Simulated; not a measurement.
# Pr4Pd2P3O2, a composed functional: a self-consistent calculation at fixed positions

Program: an electronic-structure code (development build), plane waves with its own PAW datasets. The cell is a crystal's, with a point defect. It was generated, and needn't be a real material.

## Input

Lengths are in Å, energies in eV and positions fractional. Keys for the starting density, mixing and convergence are left out.

```yaml
crystal:
  lattice:
    - [-0.036516, 4.070491, 0.157234]
    - [7.757961, -2.100181, -0.023539]
    - [-1.122353, 1.764817, -7.084649]
  atoms:
    - { symbol: Pr, position: [0.170577, 0.967063, 0.663462] }
    - { symbol: Pr, position: [0.868622, 0.052464, 0.334279] }
    - { symbol: Pr, position: [0.229028, 0.633978, 0.265621] }
    - { symbol: Pr, position: [0.848239, 0.391325, 0.734599] }
    - { symbol: Pd, position: [0.424068, 0.715799, 0.898523] }
    - { symbol: Pd, position: [0.573134, 0.31371, 0.135313] }
    - { symbol: P, position: [0.161107, 0.281601, 0.988435] }
    - { symbol: P, position: [0.828807, 0.7256, 0.052999] }
    - { symbol: P, position: [0.526727, 0.632314, 0.550775] }
    - { symbol: O, position: [0.285747, 0.921954, 0.33764] }
    - { symbol: O, position: [0.756653, 0.073454, 0.621936] }
kpoints:
  mp_grid: { grid: [5, 3, 3], shift: [0.5, 0.0, 0.0] }
magnetization:
  spin_polarized: false
scf:
  occupations: { method: fermi_dirac, width: 0.0328 }
  lower_state_search: standard
hamiltonian:
  pseudopotentials: { kind: paw }
  xc: { exchange: r2scan, correlation: pbe }
basis:
  ecutwfc: 500
```

## Result

- Free energy: -45184.3028 eV per cell, -4107.6639 eV per atom (its zero depends on the PAW datasets)
- Energy extrapolated to zero smearing: -45184.2435 eV per cell
- Valence electrons: 115
- k-points at the start of the run: 23
- Spin: not polarised

Electrons near each atom are the smooth valence density's integral over a sphere (radii in Å: Pr 1.40, Pd 1.40, P 1.39, O 0.95). The spheres may overlap, only waves up to 11 Å⁻¹ are summed, and the values aren't ionic charges.

| Atom | Electrons |
|---|---|
| Pr 1 | 10.52 |
| Pr 2 | 10.65 |
| Pr 3 | 10.59 |
| Pr 4 | 10.35 |
| Pd 5 | 17.61 |
| Pd 6 | 17.55 |
| P 7 | 4.99 |
| P 8 | 5.01 |
| P 9 | 4.57 |
| O 10 | 5.80 |
| O 11 | 5.86 |

Long-wave Fourier components of the smooth valence density, as its integral over the cell times exp(-iG·r), in electrons:

| h k l | d, Å | Re | Im |
|---|---|---|---|
| 0 1 0 | 7.638 | 1.02 | 4.37 |
| 0 0 1 | 7.139 | 8.19 | -3.40 |
| 0 1 -1 | 5.692 | -13.7 | 0.38 |
| 0 1 1 | 4.842 | -25.5 | 1.20 |
| 1 0 0 | 3.874 | -11.6 | -2.02 |
| 1 -1 0 | 3.844 | -11.4 | 4.22 |
| 0 2 0 | 3.819 | -8.10 | -0.04 |
| 1 -1 1 | 3.777 | -7.38 | -2.73 |
| 1 0 1 | 3.653 | -18.3 | 2.17 |
| 0 2 -1 | 3.618 | -27.3 | 3.06 |
| 0 0 2 | 3.570 | -13.5 | -3.75 |
| 0 1 -2 | 3.454 | 23.1 | 1.95 |
| 1 0 -1 | 3.202 | -14.0 | -5.28 |
| 1 -2 1 | 3.170 | 31.1 | 3.57 |

This state isn't known to be the ground state.
